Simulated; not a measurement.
# Rb3In3Ca3, PBE: a self-consistent calculation at fixed positions

Program: an electronic-structure code (development build), plane waves with its own PAW datasets. The cell is a known structure type with other elements put in, at an estimated volume. It was generated, and needn't be a real material.

## Input

Lengths are in Å, energies in eV and positions fractional. Keys for the starting density, mixing and convergence are left out.

```yaml
crystal:
  lattice:
    - [8.388029, 0.0, 0.0]
    - [-4.194014, 7.264248, 0.0]
    - [0.0, 0.0, 4.684139]
  atoms:
    - { symbol: Rb, position: [0.0, 0.0, 0.5] }
    - { symbol: In, position: [0.245, 0.0, 0.0] }
    - { symbol: In, position: [0.755, 0.755, 0.0] }
    - { symbol: In, position: [0.0, 0.245, 0.0] }
    - { symbol: Rb, position: [0.3333, 0.6667, 0.0] }
    - { symbol: Rb, position: [0.6667, 0.3333, 0.0] }
    - { symbol: Ca, position: [0.585, 0.0, 0.5] }
    - { symbol: Ca, position: [0.415, 0.415, 0.5] }
    - { symbol: Ca, position: [0.0, 0.585, 0.5] }
kpoints:
  mp_grid: { grid: [3, 3, 4], shift: [0.0, 0.0, 0.5] }
magnetization:
  spin_polarized: false
scf:
  occupations: { method: fermi_dirac }
  lower_state_search: "off"
hamiltonian:
  pseudopotentials: { kind: paw }
  xc: pbe
basis:
  ecutwfc: 420
```

## Result

- Free energy: -32042.2890 eV per cell, -3560.2543 eV per atom (its zero depends on the PAW datasets)
- Energy extrapolated to zero smearing: -32042.1760 eV per cell
- Valence electrons: 96
- k-points at the start of the run: 8
- Spin: not polarised

Electrons near each atom are the smooth valence density's integral over a sphere (radii in Å: Rb 1.40, In 1.40, Ca 1.40). The spheres may overlap, only waves up to 11 Å⁻¹ are summed, and the values aren't ionic charges.

| Atom | Electrons |
|---|---|
| Rb 1 | 7.63 |
| In 2 | 11.45 |
| In 3 | 11.45 |
| In 4 | 11.45 |
| Rb 5 | 7.58 |
| Rb 6 | 7.58 |
| Ca 7 | 8.37 |
| Ca 8 | 8.37 |
| Ca 9 | 8.37 |

Long-wave Fourier components of the smooth valence density, as its integral over the cell times exp(-iG·r), in electrons:

| h k l | d, Å | Re | Im |
|---|---|---|---|
| 1 0 0 | 7.264 | 6.17 | 0.00 |
| 0 1 0 | 7.264 | 6.17 | 0.00 |
| 1 -1 0 | 7.264 | 6.16 | 0.00 |
| 0 0 1 | 4.684 | 14.4 | 0.00 |
| 1 1 0 | 4.194 | -0.46 | -5.54 |
| 2 -1 0 | 4.194 | -0.46 | 5.54 |
| 1 -2 0 | 4.194 | -0.46 | -5.54 |
| 0 1 1 | 3.937 | 3.81 | 0.00 |
| 0 1 -1 | 3.937 | 3.81 | 0.00 |
| 1 0 1 | 3.937 | 3.81 | 0.00 |
| 1 0 -1 | 3.937 | 3.81 | 0.00 |
| 1 -1 1 | 3.937 | 3.80 | 0.00 |
| 1 -1 -1 | 3.937 | 3.80 | 0.00 |
| 2 0 0 | 3.632 | 3.75 | 0.00 |

This state isn't known to be the ground state.
